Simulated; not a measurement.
# Si8Pt8La4, r2SCAN: a self-consistent calculation at fixed positions

Program: an electronic-structure code (development build), plane waves with its own PAW datasets. The cell is strained, with displaced atoms. It was generated, and needn't be a real material.

## Input

Lengths are in Å, energies in eV and positions fractional. Keys for the starting density, mixing and convergence are left out.

```yaml
crystal:
  lattice:
    - [-2.205129, 6.461388, 4.964857]
    - [6.512117, -2.155053, 4.921455]
    - [2.198801, 2.148725, -4.960982]
  atoms:
    - { symbol: Si, position: [0.159148, 0.188834, 0.629064] }
    - { symbol: Si, position: [0.186447, 0.689842, 0.123252] }
    - { symbol: Si, position: [0.654739, 0.159714, 0.036236] }
    - { symbol: Si, position: [0.670167, 0.69137, 0.613217] }
    - { symbol: Si, position: [0.330099, 0.328326, 0.389156] }
    - { symbol: Si, position: [0.288353, 0.808857, 0.864828] }
    - { symbol: Si, position: [0.83001, 0.319703, 0.880574] }
    - { symbol: Si, position: [0.802018, 0.794927, 0.363047] }
    - { symbol: Pt, position: [0.38277, 0.112845, 0.006844] }
    - { symbol: Pt, position: [0.375851, 0.63071, 0.472285] }
    - { symbol: Pt, position: [0.852666, 0.125218, 0.500126] }
    - { symbol: Pt, position: [0.91813, 0.66337, 0.020968] }
    - { symbol: Pt, position: [0.127136, 0.421179, 0.06515] }
    - { symbol: Pt, position: [0.134711, 0.891853, 0.521771] }
    - { symbol: Pt, position: [0.612507, 0.391587, 0.498341] }
    - { symbol: Pt, position: [0.607252, 0.850424, 0.955276] }
    - { symbol: La, position: [0.988985, 0.012995, 0.960781] }
    - { symbol: La, position: [0.003751, 0.489362, 0.461223] }
    - { symbol: La, position: [0.514879, 0.948094, 0.508305] }
    - { symbol: La, position: [0.495605, 0.480906, 0.935275] }
kpoints:
  mp_grid: { grid: [3, 3, 4], shift: [0.5, 0.0, 0.0] }
magnetization:
  spin_polarized: false
scf:
  occupations: { method: fermi_dirac, width: 0.0124 }
  lower_state_search: "off"
hamiltonian:
  pseudopotentials: { kind: paw }
  xc: r2scan
basis:
  ecutwfc: 500
```

## Result

- Free energy: -130482.0211 eV per cell, -6524.1011 eV per atom (its zero depends on the PAW datasets)
- Energy extrapolated to zero smearing: -130482.0181 eV per cell
- Valence electrons: 220
- k-points at the start of the run: 19
- Spin: not polarised

Electrons near each atom are the smooth valence density's integral over a sphere (radii in Å: Si 1.40, Pt 1.40, La 1.40). The spheres may overlap, only waves up to 11 Å⁻¹ are summed, and the values aren't ionic charges.

| Atom | Electrons |
|---|---|
| Si 1 | 3.47 |
| Si 2 | 4.53 |
| Si 3 | 3.69 |
| Si 4 | 4.08 |
| Si 5 | 3.84 |
| Si 6 | 3.74 |
| Si 7 | 3.65 |
| Si 8 | 3.52 |
| Pt 9 | 17.21 |
| Pt 10 | 17.44 |
| Pt 11 | 17.15 |
| Pt 12 | 17.31 |
| Pt 13 | 17.48 |
| Pt 14 | 17.24 |
| Pt 15 | 17.22 |
| Pt 16 | 17.30 |
| La 17 | 8.22 |
| La 18 | 8.26 |
| La 19 | 8.40 |
| La 20 | 8.24 |

Long-wave Fourier components of the smooth valence density, as its integral over the cell times exp(-iG·r), in electrons:

| h k l | d, Å | Re | Im |
|---|---|---|---|
| 0 1 0 | 7.947 | -1.01 | 10.5 |
| 1 0 0 | 7.899 | -2.79 | -3.80 |
| 1 -1 0 | 6.128 | -4.71 | 4.71 |
| 1 0 -1 | 5.285 | 11.2 | 4.57 |
| 0 1 -1 | 5.237 | 3.74 | -9.49 |
| 0 0 1 | 5.219 | -1.72 | -0.42 |
| 1 1 0 | 5.192 | 2.70 | 5.25 |
| 1 1 -1 | 4.952 | -88.7 | 2.05 |
| 1 -1 -1 | 4.000 | 2.37 | -10.9 |
| 0 2 0 | 3.974 | 15.3 | 2.90 |
| 2 0 0 | 3.950 | 21.9 | -3.39 |
| 1 -1 1 | 3.947 | 7.57 | 0.68 |
| 2 0 -1 | 3.865 | 7.65 | 0.09 |
| 0 2 -1 | 3.838 | 0.02 | -5.53 |

This state isn't known to be the ground state.
